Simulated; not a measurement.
# Cu4Au4, r2SCAN: a self-consistent calculation at fixed positions

Program: an electronic-structure code (development build), plane waves with its own PAW datasets. The cell is strained, with displaced atoms. It was generated, and needn't be a real material.

## Input

Lengths are in Å, energies in eV and positions fractional. Keys for the starting density, mixing and convergence are left out.

```yaml
crystal:
  lattice:
    - [4.020257, 0.035498, -0.014388]
    - [0.022159, 3.986293, 3.67659]
    - [-0.048836, -3.952978, 3.640652]
  atoms:
    - { symbol: Cu, position: [0.960674, 0.53994, 0.986535] }
    - { symbol: Cu, position: [0.989877, 0.03242, 0.487958] }
    - { symbol: Cu, position: [0.492741, 0.253378, 0.231911] }
    - { symbol: Cu, position: [0.527375, 0.778125, 0.734144] }
    - { symbol: Au, position: [0.483481, 0.750586, 0.270117] }
    - { symbol: Au, position: [0.557714, 0.247105, 0.717907] }
    - { symbol: Au, position: [0.035416, 0.983753, 0.986674] }
    - { symbol: Au, position: [0.022338, 0.505364, 0.487321] }
kpoints:
  mp_grid: { grid: [5, 4, 4], shift: [0.5, 0.0, 0.0] }
magnetization:
  spin_polarized: false
scf:
  occupations: { method: fermi_dirac }
  lower_state_search: "off"
hamiltonian:
  pseudopotentials: { kind: paw }
  xc: r2scan
basis:
  ecutwfc: 500
```

## Result

- Free energy: -79178.5751 eV per cell, -9897.3219 eV per atom (its zero depends on the PAW datasets)
- Energy extrapolated to zero smearing: -79178.5302 eV per cell
- Valence electrons: 152
- k-points at the start of the run: 42
- Spin: not polarised

Electrons near each atom are the smooth valence density's integral over a sphere (radii in Å: Cu 1.40, Au 1.40). The spheres may overlap, only waves up to 11 Å⁻¹ are summed, and the values aren't ionic charges.

| Atom | Electrons |
|---|---|
| Cu 1 | 18.63 |
| Cu 2 | 18.70 |
| Cu 3 | 18.53 |
| Cu 4 | 18.69 |
| Au 5 | 18.05 |
| Au 6 | 18.05 |
| Au 7 | 18.04 |
| Au 8 | 18.04 |

Long-wave Fourier components of the smooth valence density, as its integral over the cell times exp(-iG·r), in electrons:

| h k l | d, Å | Re | Im |
|---|---|---|---|
| 0 1 0 | 5.405 | 3.15 | 2.73 |
| 0 0 1 | 5.356 | -5.05 | 0.05 |
| 1 0 0 | 4.020 | 0.25 | 5.48 |
| 0 1 -1 | 3.969 | 1.03 | 2.71 |
| 0 1 1 | 3.658 | -8.90 | 8.76 |
| 1 0 -1 | 3.242 | 12.1 | -0.55 |
| 1 1 0 | 3.236 | -0.11 | -1.16 |
| 1 -1 0 | 3.215 | -4.31 | -5.01 |
| 1 0 1 | 3.188 | -5.94 | 1.86 |
| 1 1 -1 | 2.850 | -12.9 | 3.39 |
| 1 -1 1 | 2.799 | -9.54 | -21.7 |
| 1 -1 -1 | 2.716 | 2.35 | -13.1 |
| 0 2 0 | 2.702 | -2.22 | -5.66 |
| 1 1 1 | 2.696 | -0.43 | -1.33 |

This state isn't known to be the ground state.
